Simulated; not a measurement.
# Rb2KF6Re, PBE with spin-orbit coupling: a self-consistent calculation at fixed positions

Program: an electronic-structure code (development build), plane waves with its own PAW datasets. The cell is a known structure type with other elements put in, at an estimated volume. It was generated, and needn't be a real material.

## Input

Lengths are in Å, energies in eV and positions fractional. Keys for the starting density, mixing and convergence are left out.

```yaml
crystal:
  lattice:
    - [0.0, 4.435809, 4.435809]
    - [4.435809, 0.0, 4.435809]
    - [4.435809, 4.435809, 0.0]
  atoms:
    - { symbol: Rb, position: [0.25, 0.25, 0.25] }
    - { symbol: Rb, position: [0.75, 0.75, 0.75] }
    - { symbol: K, position: [0.5, 0.5, 0.5] }
    - { symbol: F, position: [0.78, 0.22, 0.22] }
    - { symbol: F, position: [0.22, 0.78, 0.22] }
    - { symbol: F, position: [0.22, 0.78, 0.78] }
    - { symbol: F, position: [0.78, 0.22, 0.78] }
    - { symbol: F, position: [0.22, 0.22, 0.78] }
    - { symbol: F, position: [0.78, 0.78, 0.22] }
    - { symbol: Re, position: [0.0, 0.0, 0.0] }
kpoints:
  mp_grid: { grid: [4, 4, 4], shift: [0.0, 0.0, 0.0] }
magnetization:
  noncollinear: true
  spin_orbit: true
scf:
  occupations: { method: cold, width: 0.1219 }
hamiltonian:
  pseudopotentials: { kind: paw_fr }
  xc: pbe
basis:
  ecutwfc: 420
```

## Result

- Free energy: -23824.3256 eV per cell, -2382.4326 eV per atom (its zero depends on the PAW datasets)
- Energy extrapolated to zero smearing: -23824.3256 eV per cell
- Valence electrons: 84
- k-points at the start of the run: 8
- Spin: spinor wavefunctions, with every site's spin moment under 0.01 μB

Electrons near each atom are the smooth valence density's integral over a sphere (radii in Å: Rb 1.40, K 1.40, F 0.96, Re 1.40). The spheres may overlap, only waves up to 11 Å⁻¹ are summed, and the values aren't ionic charges.

| Atom | Electrons |
|---|---|
| Rb 1 | 7.45 |
| Rb 2 | 7.45 |
| K 3 | 7.95 |
| F 4 | 6.76 |
| F 5 | 6.76 |
| F 6 | 6.76 |
| F 7 | 6.76 |
| F 8 | 6.76 |
| F 9 | 6.76 |
| Re 10 | 14.50 |

Long-wave Fourier components of the smooth valence density, as its integral over the cell times exp(-iG·r), in electrons:

| h k l | d, Å | Re | Im |
|---|---|---|---|
| 0 0 1 | 5.122 | 12.1 | 0.00 |
| 0 1 0 | 5.122 | 12.1 | 0.00 |
| 1 0 0 | 5.122 | 12.1 | 0.00 |
| 1 1 1 | 5.122 | 12.1 | 0.00 |
| 0 1 1 | 4.436 | 19.2 | 0.00 |
| 1 0 1 | 4.436 | 19.2 | 0.00 |
| 1 1 0 | 4.436 | 19.2 | 0.00 |
| 0 1 -1 | 3.137 | 13.0 | 0.00 |
| 1 0 -1 | 3.137 | 13.0 | 0.00 |
| 1 1 2 | 3.137 | 13.0 | 0.00 |
| 1 2 1 | 3.137 | 13.0 | 0.00 |
| 1 -1 0 | 3.137 | 13.0 | 0.00 |
| 2 1 1 | 3.137 | 13.0 | 0.00 |
| 0 1 2 | 2.675 | 1.06 | 0.00 |

This state isn't known to be the ground state.
